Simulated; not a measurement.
# KNi2In9, r2SCAN: a self-consistent calculation at fixed positions

Program: an electronic-structure code (development build), plane waves with its own PAW datasets. The cell is strained, with displaced atoms. It was generated, and needn't be a real material.

## Input

Lengths are in Å, energies in eV and positions fractional. Keys for the starting density, mixing and convergence are left out.

```yaml
crystal:
  lattice:
    - [4.277209, 7.164509, -0.242414]
    - [-4.47645, 7.27954, -0.188416]
    - [-0.02603, -0.119907, 4.155404]
  atoms:
    - { symbol: K, position: [0.019367, 0.972939, 0.03593] }
    - { symbol: Ni, position: [0.310527, 0.373109, 0.969408] }
    - { symbol: Ni, position: [0.677603, 0.699329, 0.034643] }
    - { symbol: In, position: [0.240549, 0.211078, 0.487721] }
    - { symbol: In, position: [0.795186, 0.431368, 0.539965] }
    - { symbol: In, position: [0.552437, 0.24598, 0.449247] }
    - { symbol: In, position: [0.822236, 0.809804, 0.426717] }
    - { symbol: In, position: [0.21757, 0.597922, 0.536404] }
    - { symbol: In, position: [0.432615, 0.769914, 0.583489] }
    - { symbol: In, position: [0.994111, 0.443557, 0.011167] }
    - { symbol: In, position: [0.503327, 0.481708, 0.029202] }
    - { symbol: In, position: [0.485441, 0.99995, 0.066775] }
kpoints:
  mp_grid: { grid: [3, 3, 4], shift: [0.0, 0.0, 0.0] }
magnetization:
  spin_polarized: false
scf:
  occupations: { method: gaussian, width: 0.0192 }
  lower_state_search: "off"
hamiltonian:
  pseudopotentials: { kind: paw }
  xc: r2scan
basis:
  ecutwfc: 500
```

## Result

- Free energy: -63737.8200 eV per cell, -5311.4850 eV per atom (its zero depends on the PAW datasets)
- Energy extrapolated to zero smearing: -63737.8194 eV per cell
- Valence electrons: 162
- k-points at the start of the run: 19
- Spin: not polarised

Electrons near each atom are the smooth valence density's integral over a sphere (radii in Å: K 1.40, Ni 1.38, In 1.40). The spheres may overlap, only waves up to 11 Å⁻¹ are summed, and the values aren't ionic charges.

| Atom | Electrons |
|---|---|
| K 1 | 7.85 |
| Ni 2 | 18.16 |
| Ni 3 | 17.94 |
| In 4 | 11.66 |
| In 5 | 11.62 |
| In 6 | 11.68 |
| In 7 | 11.55 |
| In 8 | 11.62 |
| In 9 | 11.58 |
| In 10 | 11.76 |
| In 11 | 11.85 |
| In 12 | 11.70 |

Long-wave Fourier components of the smooth valence density, as its integral over the cell times exp(-iG·r), in electrons:

| h k l | d, Å | Re | Im |
|---|---|---|---|
| 0 1 0 | 7.574 | -31.8 | 1.30 |
| 1 0 0 | 7.392 | -27.9 | -4.28 |
| 1 1 0 | 7.211 | -27.8 | 3.92 |
| 1 -1 0 | 4.375 | 24.2 | 3.05 |
| 1 2 0 | 4.263 | 13.9 | -0.70 |
| 2 1 0 | 4.165 | 21.8 | -5.57 |
| 0 0 1 | 4.150 | 10.2 | -6.72 |
| 0 2 0 | 3.787 | -5.69 | 18.1 |
| 2 0 0 | 3.696 | -4.93 | 7.40 |
| 1 1 -1 | 3.692 | -18.7 | -10.5 |
| 1 0 -1 | 3.685 | -17.9 | -0.59 |
| 0 1 -1 | 3.669 | -9.99 | 9.34 |
| 0 1 1 | 3.610 | -8.92 | -7.50 |
| 2 2 0 | 3.605 | -2.86 | 14.1 |

This state isn't known to be the ground state.
